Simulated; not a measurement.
# Ru2V2Si2, PBE0: a self-consistent calculation at fixed positions

Program: an electronic-structure code (development build), plane waves with its own PAW datasets. The cell is a known structure type with other elements put in, then strained and with its atoms displaced. It was generated, and needn't be a real material.

## Input

Lengths are in Å, energies in eV and positions fractional. Keys for the starting density, mixing and convergence are left out.

```yaml
crystal:
  lattice:
    - [3.770104, 0.00323, -0.015878]
    - [0.00323, 3.735975, 0.006832]
    - [-0.026081, 0.011223, 6.151139]
  atoms:
    - { symbol: Ru, position: [0.753103, 0.240843, 0.98879] }
    - { symbol: Ru, position: [0.260762, 0.751345, 0.000811] }
    - { symbol: V, position: [0.242378, 0.247826, 0.676297] }
    - { symbol: V, position: [0.746438, 0.747426, 0.319453] }
    - { symbol: Si, position: [0.242302, 0.25951, 0.174579] }
    - { symbol: Si, position: [0.752648, 0.748756, 0.835302] }
kpoints:
  mp_grid: { grid: [3, 3, 2], shift: [0, 0, 0] }
magnetization:
  spin_polarized: false
scf:
  occupations: { method: fermi_dirac, width: 0.0637 }
hamiltonian:
  pseudopotentials: { kind: paw }
  xc: pbe0
basis:
  ecutwfc: 420
```

## Result

The hybrid ran on the mesh above. Its free energy and density were then corrected to a 5×5×3 mesh, by adding the change that a PBE run showed between the two meshes.

- Free energy: -18852.6904 eV per cell, -3142.1151 eV per atom (its zero depends on the PAW datasets)
- Valence electrons: 66
- k-points at the start of the run: 10
- Spin: not polarised

Electrons near each atom are the smooth valence density's integral over a sphere (radii in Å: Ru 1.40, V 1.40, Si 1.40). The spheres may overlap, only waves up to 11 Å⁻¹ are summed, and the values aren't ionic charges.

| Atom | Electrons |
|---|---|
| Ru 1 | 16.49 |
| Ru 2 | 16.48 |
| V 3 | 11.86 |
| V 4 | 11.85 |
| Si 5 | 4.92 |
| Si 6 | 5.38 |

Long-wave Fourier components of the smooth valence density, as its integral over the cell times exp(-iG·r), in electrons:

| h k l | d, Å | Re | Im |
|---|---|---|---|
| 0 0 1 | 6.151 | 21.1 | 0.70 |
| 1 0 0 | 3.770 | -0.19 | 0.04 |
| 0 1 0 | 3.736 | 0.61 | 0.02 |
| 1 0 -1 | 3.227 | -13.0 | -0.24 |
| 1 0 1 | 3.202 | 11.9 | 0.82 |
| 0 1 1 | 3.198 | 14.7 | 0.68 |
| 0 1 -1 | 3.188 | -13.4 | 0.00 |
| 0 0 2 | 3.075 | 8.10 | 1.12 |
| 1 1 0 | 2.656 | 0.89 | -1.07 |
| 1 -1 0 | 2.651 | -0.87 | 1.57 |
| 1 -1 -1 | 2.442 | -20.7 | 1.58 |
| 1 1 -1 | 2.441 | 20.7 | -0.60 |
| 1 1 1 | 2.435 | 20.9 | 0.61 |
| 1 -1 1 | 2.427 | -20.9 | 0.39 |

This state isn't known to be the ground state.
